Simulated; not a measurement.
# Cu2Fe2Se4, PBE: a self-consistent calculation at fixed positions

Program: an electronic-structure code (development build), plane waves with its own PAW datasets. The cell is a known structure type with other elements put in, then strained and with its atoms displaced. It was generated, and needn't be a real material.

## Input

Lengths are in Å, energies in eV and positions fractional. Keys for the starting density, mixing and convergence are left out.

```yaml
crystal:
  lattice:
    - [-0.000218, 5.620261, 0.000368]
    - [5.61917, -0.000218, 0.000547]
    - [2.808937, 2.809659, -5.539782]
  atoms:
    - { symbol: Cu, position: [0.010167, 0.002038, 0.983389] }
    - { symbol: Cu, position: [0.736251, 0.274097, 0.498333] }
    - { symbol: Fe, position: [0.543, 0.507222, 0.979375] }
    - { symbol: Fe, position: [0.217954, 0.70965, 0.520147] }
    - { symbol: Se, position: [0.406204, 0.408555, 0.724367] }
    - { symbol: Se, position: [0.647718, 0.106119, 0.245768] }
    - { symbol: Se, position: [0.860733, 0.864433, 0.758341] }
    - { symbol: Se, position: [0.133424, 0.620035, 0.238238] }
kpoints:
  mp_grid: { grid: [4, 4, 3], shift: [0.0, 0.0, 0.5] }
magnetization:
  spin_polarized: false
scf:
  occupations: { method: fermi_dirac }
  lower_state_search: "off"
hamiltonian:
  pseudopotentials: { kind: paw }
  xc: pbe
basis:
  ecutwfc: 420
```

## Result

- Free energy: -44086.9940 eV per cell, -5510.8742 eV per atom (its zero depends on the PAW datasets)
- Energy extrapolated to zero smearing: -44086.8306 eV per cell
- Valence electrons: 134
- k-points at the start of the run: 26
- Spin: not polarised

Electrons near each atom are the smooth valence density's integral over a sphere (radii in Å: Cu 1.40, Fe 1.40, Se 1.40). The spheres may overlap, only waves up to 11 Å⁻¹ are summed, and the values aren't ionic charges.

| Atom | Electrons |
|---|---|
| Cu 1 | 18.51 |
| Cu 2 | 18.60 |
| Fe 3 | 15.65 |
| Fe 4 | 15.55 |
| Se 5 | 15.20 |
| Se 6 | 14.99 |
| Se 7 | 15.19 |
| Se 8 | 15.05 |

Long-wave Fourier components of the smooth valence density, as its integral over the cell times exp(-iG·r), in electrons:

| h k l | d, Å | Re | Im |
|---|---|---|---|
| 0 0 1 | 5.540 | -0.20 | 5.07 |
| 1 0 0 | 5.013 | 3.20 | 9.64 |
| 1 0 1 | 5.012 | 4.40 | -2.49 |
| 0 1 0 | 5.012 | -4.66 | 0.85 |
| 0 1 1 | 5.011 | 7.03 | 2.47 |
| 1 -1 0 | 3.974 | 0.58 | -2.03 |
| 1 1 1 | 3.974 | 0.93 | -2.83 |
| 1 1 0 | 3.229 | 55.0 | 43.7 |
| 1 -1 1 | 3.229 | 54.0 | 46.2 |
| 1 -1 -1 | 3.229 | 46.5 | -46.8 |
| 1 1 2 | 3.229 | 54.6 | -42.2 |
| 1 0 -1 | 3.087 | 5.23 | 2.20 |
| 0 1 -1 | 3.087 | 13.1 | 8.46 |
| 1 0 2 | 3.086 | -1.79 | 4.92 |

This state isn't known to be the ground state.
